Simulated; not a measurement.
# PbRb2Cl6, BLYP: a self-consistent calculation at fixed positions

Program: an electronic-structure code (development build), plane waves with its own PAW datasets. The cell is a slab in vacuum. It was generated, and needn't be a real material.

## Input

Lengths are in Å, energies in eV and positions fractional. Keys for the starting density, mixing and convergence are left out.

```yaml
crystal:
  lattice:
    - [7.299124, 0.0, 0.0]
    - [3.748738, 6.123991, 0.0]
    - [0.0, 0.0, 21.79584659]
  atoms:
    - { symbol: Pb, position: [0.072293, 0.014583, 0.38998256] }
    - { symbol: Rb, position: [0.395319, 0.308168, 0.46564669] }
    - { symbol: Rb, position: [0.048238, 0.013937, 0.60481586] }
    - { symbol: Cl, position: [0.391881, 0.858447, 0.46042934] }
    - { symbol: Cl, position: [0.619381, 0.498801, 0.60621923] }
    - { symbol: Cl, position: [0.109535, 0.502121, 0.60396123] }
    - { symbol: Cl, position: [0.9033, 0.866911, 0.47082052] }
    - { symbol: Cl, position: [0.908019, 0.36286, 0.46087022] }
    - { symbol: Cl, position: [0.559734, 0.003587, 0.61001744] }
kpoints:
  mp_grid: { grid: [3, 3, 1], shift: [0.0, 0.0, 0.0] }
magnetization:
  spin_polarized: false
scf:
  occupations: { method: fermi_dirac }
  lower_state_search: "off"
hamiltonian:
  pseudopotentials: { kind: paw }
  xc: blyp
efield:
  axis: 3
  dipole_correction: true
  amplitude: 0.214
basis:
  ecutwfc: 420
```

## Result

- Free energy: -25010.5809 eV per cell, -2778.9534 eV per atom (its zero depends on the PAW datasets)
- Energy extrapolated to zero smearing: -25010.4399 eV per cell
- Valence electrons: 74
- k-points at the start of the run: 5
- Spin: not polarised

Electrons near each atom are the smooth valence density's integral over a sphere (radii in Å: Pb 1.40, Rb 1.40, Cl 1.28). The spheres may overlap, only waves up to 11 Å⁻¹ are summed, and the values aren't ionic charges.

| Atom | Electrons |
|---|---|
| Pb 1 | 11.93 |
| Rb 2 | 7.43 |
| Rb 3 | 7.42 |
| Cl 4 | 6.19 |
| Cl 5 | 5.95 |
| Cl 6 | 5.95 |
| Cl 7 | 6.16 |
| Cl 8 | 6.15 |
| Cl 9 | 5.94 |

Long-wave Fourier components of the smooth valence density, as its integral over the cell times exp(-iG·r), in electrons:

| h k l | d, Å | Re | Im |
|---|---|---|---|
| 0 0 1 | 21.796 | -62.7 | 3.03 |
| 0 0 2 | 10.898 | 34.8 | -2.39 |
| 0 0 3 | 7.265 | -3.97 | -3.22 |
| 1 1 0 | 6.315 | 8.69 | -5.94 |
| 1 0 0 | 6.225 | 11.6 | -6.01 |
| 0 1 0 | 6.124 | 13.9 | -3.73 |
| 1 1 1 | 6.065 | -10.3 | -1.14 |
| 1 1 -1 | 6.065 | -2.31 | 9.67 |
| 1 0 1 | 5.986 | -12.9 | -0.92 |
| 1 0 -1 | 5.986 | -5.11 | 10.7 |
| 0 1 1 | 5.896 | -11.5 | -3.53 |
| 0 1 -1 | 5.896 | -10.1 | 10.0 |
| 1 1 2 | 5.464 | 6.43 | 7.49 |
| 1 1 -2 | 5.464 | -5.52 | -7.82 |

This state isn't known to be the ground state.
